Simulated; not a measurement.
# Cm2Se4, a composed functional: a self-consistent calculation at fixed positions

Program: an electronic-structure code (development build), plane waves with its own PAW datasets. The cell is disordered. It was generated, and needn't be a real material.

## Input

Lengths are in Å, energies in eV and positions fractional. Keys for the starting density, mixing and convergence are left out.

```yaml
crystal:
  lattice:
    - [5.403714, -0.222035, 0.05764]
    - [0.683252, 5.198119, -0.579756]
    - [0.415442, 0.131056, 5.65325]
  atoms:
    - { symbol: Cm, position: [0.721878, 0.342296, 0.261935] }
    - { symbol: Cm, position: [0.608697, 0.889927, 0.636228] }
    - { symbol: Se, position: [0.188528, 0.542322, 0.470543] }
    - { symbol: Se, position: [0.006599, 0.671887, 0.937762] }
    - { symbol: Se, position: [0.40247, 0.848607, 0.149505] }
    - { symbol: Se, position: [0.087987, 0.154301, 0.819987] }
kpoints:
  mp_grid: { grid: [4, 4, 3], shift: [0.0, 0.0, 0.5] }
magnetization:
  spin_polarized: false
scf:
  occupations: { method: fermi_dirac }
  lower_state_search: "off"
hamiltonian:
  pseudopotentials: { kind: paw }
  xc: { exchange: { pbe: 0.43, rpbe: 0.57 }, correlation: pbesol }
basis:
  ecutwfc: 420
```

## Result

- Free energy: -54361.4861 eV per cell, -9060.2477 eV per atom (its zero depends on the PAW datasets)
- Energy extrapolated to zero smearing: -54360.8230 eV per cell
- Valence electrons: 100
- k-points at the start of the run: 26
- Spin: not polarised

Electrons near each atom are the smooth valence density's integral over a sphere (radii in Å: Cm 1.40, Se 1.40). The spheres may overlap, only waves up to 11 Å⁻¹ are summed, and the values aren't ionic charges.

| Atom | Electrons |
|---|---|
| Cm 1 | 15.48 |
| Cm 2 | 15.48 |
| Se 3 | 14.91 |
| Se 4 | 14.93 |
| Se 5 | 14.97 |
| Se 6 | 14.92 |

Long-wave Fourier components of the smooth valence density, as its integral over the cell times exp(-iG·r), in electrons:

| h k l | d, Å | Re | Im |
|---|---|---|---|
| 0 0 1 | 5.630 | 2.87 | 0.56 |
| 1 0 0 | 5.366 | 6.04 | -5.81 |
| 0 1 0 | 5.235 | -0.85 | 13.0 |
| 1 0 1 | 4.072 | 16.4 | 15.2 |
| 0 1 -1 | 4.008 | 10.2 | -10.0 |
| 1 1 0 | 3.938 | -7.57 | -6.32 |
| 1 0 -1 | 3.720 | 7.30 | -18.5 |
| 0 1 1 | 3.681 | 6.44 | 17.9 |
| 1 -1 0 | 3.581 | -24.1 | 11.5 |
| 1 1 1 | 3.231 | -1.79 | -31.2 |
| 1 1 -1 | 3.224 | 7.70 | 5.36 |
| 1 -1 1 | 3.198 | -8.99 | 3.36 |
| 1 -1 -1 | 2.872 | 10.5 | -39.4 |
| 0 0 2 | 2.815 | -2.90 | 1.69 |

This state isn't known to be the ground state.
